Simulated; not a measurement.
# Mg2Se2, a composed functional: a self-consistent calculation at fixed positions

Program: an electronic-structure code (development build), plane waves with its own PAW datasets. The cell is strained, with displaced atoms. It was generated, and needn't be a real material.

## Input

Lengths are in Å, energies in eV and positions fractional. Keys for the starting density, mixing and convergence are left out.

```yaml
crystal:
  lattice:
    - [-2.635275, 5.462033, 2.76267]
    - [2.809672, 0.067006, 2.803054]
    - [2.832154, 2.807194, 0.044524]
  atoms:
    - { symbol: Mg, position: [0.977463, 0.907864, 0.021245] }
    - { symbol: Mg, position: [0.521166, 0.510155, 0.000885] }
    - { symbol: Se, position: [0.249813, 0.673852, 0.42781] }
    - { symbol: Se, position: [0.78265, 0.281299, 0.429976] }
kpoints:
  mp_grid: { grid: [2, 3, 4], shift: [0, 0, 0] }
magnetization:
  spin_polarized: false
scf:
  occupations: { method: fermi_dirac }
hamiltonian:
  pseudopotentials: { kind: paw }
  xc: { exchange: pbesol, correlation: pbesol, exx: { coeff: 0.443 } }
basis:
  ecutwfc: 420
```

## Result

The hybrid ran on the mesh above. Its free energy and density were then corrected to a 3×5×6 mesh, by adding the change that a PBEsol run showed between the two meshes.

- Free energy: -14741.7745 eV per cell, -3685.4436 eV per atom (its zero depends on the PAW datasets)
- Valence electrons: 52
- k-points at the start of the run: 14
- Spin: not polarised

Electrons near each atom are the smooth valence density's integral over a sphere (radii in Å: Mg 1.40, Se 1.40). The spheres may overlap, only waves up to 11 Å⁻¹ are summed, and the values aren't ionic charges.

| Atom | Electrons |
|---|---|
| Mg 1 | 9.04 |
| Mg 2 | 8.86 |
| Se 3 | 15.16 |
| Se 4 | 15.27 |

Long-wave Fourier components of the smooth valence density, as its integral over the cell times exp(-iG·r), in electrons:

| h k l | d, Å | Re | Im |
|---|---|---|---|
| 1 0 0 | 6.273 | 2.99 | 2.01 |
| 0 1 1 | 3.405 | 6.03 | 8.24 |
| 1 0 1 | 3.344 | -2.32 | 0.20 |
| 0 1 0 | 3.341 | -8.90 | 3.42 |
| 1 1 1 | 3.271 | -5.26 | -7.24 |
| 0 0 1 | 3.202 | -6.20 | -11.0 |
| 1 -1 0 | 3.167 | -7.75 | 1.73 |
| 2 0 0 | 3.137 | -7.85 | 4.64 |
| 1 -1 -1 | 2.775 | 28.8 | -15.2 |
| 1 1 0 | 2.770 | 30.4 | 3.86 |
| 2 0 1 | 2.751 | 32.7 | 3.99 |
| 2 1 1 | 2.569 | -10.8 | 2.72 |
| 1 0 -1 | 2.528 | -1.78 | 3.55 |
| 2 -1 0 | 2.495 | 2.26 | -1.53 |

This state isn't known to be the ground state.
